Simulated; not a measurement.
# B4Ru6Er2, PBE: a self-consistent calculation at fixed positions

Program: an electronic-structure code (development build), plane waves with its own PAW datasets. The cell is strained, with displaced atoms. It was generated, and needn't be a real material.

## Input

Lengths are in Å, energies in eV and positions fractional. Keys for the starting density, mixing and convergence are left out.

```yaml
crystal:
  lattice:
    - [2.699759, 4.651595, -0.094876]
    - [-2.527695, 4.552253, -0.06082]
    - [-0.037588, -0.099214, 6.119257]
  atoms:
    - { symbol: B, position: [0.345234, 0.325177, 0.993828] }
    - { symbol: B, position: [0.318807, 0.3102, 0.504176] }
    - { symbol: B, position: [0.656826, 0.68186, 0.981379] }
    - { symbol: B, position: [0.660841, 0.64933, 0.497268] }
    - { symbol: Ru, position: [0.518607, 0.482264, 0.253514] }
    - { symbol: Ru, position: [0.508924, 0.489274, 0.733564] }
    - { symbol: Ru, position: [0.495846, 0.993923, 0.264709] }
    - { symbol: Ru, position: [0.505014, 0.01073, 0.746469] }
    - { symbol: Ru, position: [0.006716, 0.495387, 0.24913] }
    - { symbol: Ru, position: [0.022589, 0.474398, 0.746159] }
    - { symbol: Er, position: [0.98938, 0.004299, 0.002874] }
    - { symbol: Er, position: [0.989772, 0.016306, 0.509119] }
kpoints:
  mp_grid: { grid: [4, 4, 3], shift: [0.0, 0.0, 0.5] }
magnetization:
  spin_polarized: false
scf:
  occupations: { method: fermi_dirac }
  lower_state_search: "off"
hamiltonian:
  pseudopotentials: { kind: paw }
  xc: pbe
basis:
  ecutwfc: 420
```

## Result

- Free energy: -60070.7394 eV per cell, -5005.8950 eV per atom (its zero depends on the PAW datasets)
- Energy extrapolated to zero smearing: -60070.1632 eV per cell
- Valence electrons: 152
- k-points at the start of the run: 26
- Spin: not polarised

Electrons near each atom are the smooth valence density's integral over a sphere (radii in Å: B 1.15, Ru 1.40, Er 1.40). The spheres may overlap, only waves up to 11 Å⁻¹ are summed, and the values aren't ionic charges.

| Atom | Electrons |
|---|---|
| B 1 | 3.29 |
| B 2 | 3.59 |
| B 3 | 3.15 |
| B 4 | 3.41 |
| Ru 5 | 15.66 |
| Ru 6 | 15.76 |
| Ru 7 | 15.77 |
| Ru 8 | 15.96 |
| Ru 9 | 15.61 |
| Ru 10 | 15.78 |
| Er 11 | 20.17 |
| Er 12 | 20.23 |

Long-wave Fourier components of the smooth valence density, as its integral over the cell times exp(-iG·r), in electrons:

| h k l | d, Å | Re | Im |
|---|---|---|---|
| 0 0 1 | 6.116 | -3.64 | 1.16 |
| 1 0 0 | 4.617 | 5.96 | 2.17 |
| 1 1 0 | 4.598 | 6.13 | 0.09 |
| 0 1 0 | 4.471 | 6.72 | -7.57 |
| 1 1 -1 | 3.734 | 1.81 | 1.36 |
| 1 0 -1 | 3.733 | 1.17 | -0.21 |
| 1 0 1 | 3.639 | 3.31 | 0.44 |
| 0 1 -1 | 3.620 | -1.60 | 0.89 |
| 1 1 1 | 3.619 | -1.35 | 2.14 |
| 0 1 1 | 3.599 | 2.79 | 2.29 |
| 0 0 2 | 3.058 | -23.5 | -2.56 |
| 2 1 0 | 2.688 | 13.8 | 5.03 |
| 1 -1 0 | 2.612 | 13.4 | 3.34 |
| 1 2 0 | 2.602 | 13.4 | -0.43 |

This state isn't known to be the ground state.
